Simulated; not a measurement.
# YRu2Si2, PBE: a self-consistent calculation at fixed positions

Program: an electronic-structure code (development build), plane waves with its own PAW datasets. The cell is a known structure type with other elements put in, at an estimated volume. It was generated, and needn't be a real material.

## Input

Lengths are in Å, energies in eV and positions fractional. Keys for the starting density, mixing and convergence are left out.

```yaml
crystal:
  lattice:
    - [0.0, 4.199032, 0.0]
    - [4.199032, 0.0, 0.0]
    - [2.099516, 2.099516, -4.88827]
  atoms:
    - { symbol: "Y", position: [0.0, 0.0, 0.0] }
    - { symbol: Ru, position: [0.75, 0.25, 0.5] }
    - { symbol: Ru, position: [0.25, 0.75, 0.5] }
    - { symbol: Si, position: [0.371, 0.371, 0.258] }
    - { symbol: Si, position: [0.629, 0.629, 0.742] }
kpoints:
  mp_grid: { grid: [5, 5, 4], shift: [0.5, 0.5, 0.5] }
magnetization:
  spin_polarized: false
scf:
  occupations: { method: fermi_dirac }
  lower_state_search: "off"
hamiltonian:
  pseudopotentials: { kind: paw }
  xc: pbe
basis:
  ecutwfc: 420
```

## Result

- Free energy: -16882.1551 eV per cell, -3376.4310 eV per atom (its zero depends on the PAW datasets)
- Energy extrapolated to zero smearing: -16882.1106 eV per cell
- Valence electrons: 51
- k-points at the start of the run: 30
- Spin: not polarised

Electrons near each atom are the smooth valence density's integral over a sphere (radii in Å: Y 1.40, Ru 1.40, Si 1.40). The spheres may overlap, only waves up to 11 Å⁻¹ are summed, and the values aren't ionic charges.

| Atom | Electrons |
|---|---|
| Y 1 | 8.80 |
| Ru 2 | 15.38 |
| Ru 3 | 15.38 |
| Si 4 | 3.85 |
| Si 5 | 3.85 |

Long-wave Fourier components of the smooth valence density, as its integral over the cell times exp(-iG·r), in electrons:

| h k l | d, Å | Re | Im |
|---|---|---|---|
| 0 0 1 | 4.888 | -18.6 | 0.00 |
| 0 1 0 | 3.858 | 4.13 | 0.00 |
| 0 1 1 | 3.858 | 4.13 | 0.00 |
| 1 0 0 | 3.858 | 4.13 | 0.00 |
| 1 0 1 | 3.858 | 4.13 | 0.00 |
| 1 1 1 | 2.969 | -11.9 | 0.00 |
| 1 -1 0 | 2.969 | -11.9 | 0.00 |
| 0 1 2 | 2.575 | 5.25 | 0.00 |
| 0 1 -1 | 2.575 | 5.25 | 0.00 |
| 1 0 2 | 2.575 | 5.25 | 0.00 |
| 1 0 -1 | 2.575 | 5.25 | 0.00 |
| 1 1 0 | 2.538 | 20.3 | 0.00 |
| 1 1 2 | 2.538 | 20.3 | 0.00 |
| 1 -1 1 | 2.538 | 20.3 | 0.00 |

This state isn't known to be the ground state.
